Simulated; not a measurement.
# GeRbBr3, a composed functional: a self-consistent calculation at fixed positions

Program: an electronic-structure code (development build), plane waves with its own PAW datasets. The cell is a known structure type with other elements put in, at an estimated volume. It was generated, and needn't be a real material.

## Input

Lengths are in Å, energies in eV and positions fractional. Keys for the starting density, mixing and convergence are left out.

```yaml
crystal:
  lattice:
    - [5.596414, 0.0, 0.0]
    - [0.0, 5.596414, 0.0]
    - [0.0, 0.0, 5.596414]
  atoms:
    - { symbol: Ge, position: [0.0, 0.0, 0.0] }
    - { symbol: Rb, position: [0.5, 0.5, 0.5] }
    - { symbol: Br, position: [0.5, 0.0, 0.0] }
    - { symbol: Br, position: [0.0, 0.5, 0.0] }
    - { symbol: Br, position: [0.0, 0.0, 0.5] }
kpoints:
  mp_grid: { grid: [3, 3, 3], shift: [0.0, 0.0, 0.0] }
magnetization:
  spin_polarized: false
scf:
  occupations: { method: cold, width: 0.1911 }
  lower_state_search: "off"
hamiltonian:
  pseudopotentials: { kind: paw }
  xc: { exchange: { rpbe: 0.38, b88: 0.62 }, correlation: lda }
basis:
  ecutwfc: 420
```

## Result

- Free energy: -16162.9134 eV per cell, -3232.5827 eV per atom (its zero depends on the PAW datasets)
- Energy extrapolated to zero smearing: -16162.9134 eV per cell
- Valence electrons: 44
- k-points at the start of the run: 4
- Spin: not polarised

Electrons near each atom are the smooth valence density's integral over a sphere (radii in Å: Ge 1.40, Rb 1.40, Br 1.40). The spheres may overlap, only waves up to 11 Å⁻¹ are summed, and the values aren't ionic charges.

| Atom | Electrons |
|---|---|
| Ge 1 | 12.40 |
| Rb 2 | 7.44 |
| Br 3 | 6.08 |
| Br 4 | 6.08 |
| Br 5 | 6.08 |

Long-wave Fourier components of the smooth valence density, as the integral over the cell of the density times exp(-iG·r), in electrons:

| h k l | d, Å | Re | Im |
|---|---|---|---|
| 0 0 1 | 5.596 | 10.8 | 0.00 |
| 0 1 0 | 5.596 | 10.8 | 0.00 |
| 1 0 0 | 5.596 | 10.8 | 0.00 |
| 0 1 1 | 3.957 | 12.0 | 0.00 |
| 0 1 -1 | 3.957 | 12.0 | 0.00 |
| 1 0 1 | 3.957 | 12.0 | 0.00 |
| 1 0 -1 | 3.957 | 12.0 | 0.00 |
| 1 1 0 | 3.957 | 12.0 | 0.00 |
| 1 -1 0 | 3.957 | 12.0 | 0.00 |
| 1 1 1 | 3.231 | -4.51 | 0.00 |
| 1 1 -1 | 3.231 | -4.51 | 0.00 |
| 1 -1 1 | 3.231 | -4.51 | 0.00 |
| 1 -1 -1 | 3.231 | -4.51 | 0.00 |
| 0 0 2 | 2.798 | 20.6 | 0.00 |

This state isn't known to be the ground state.
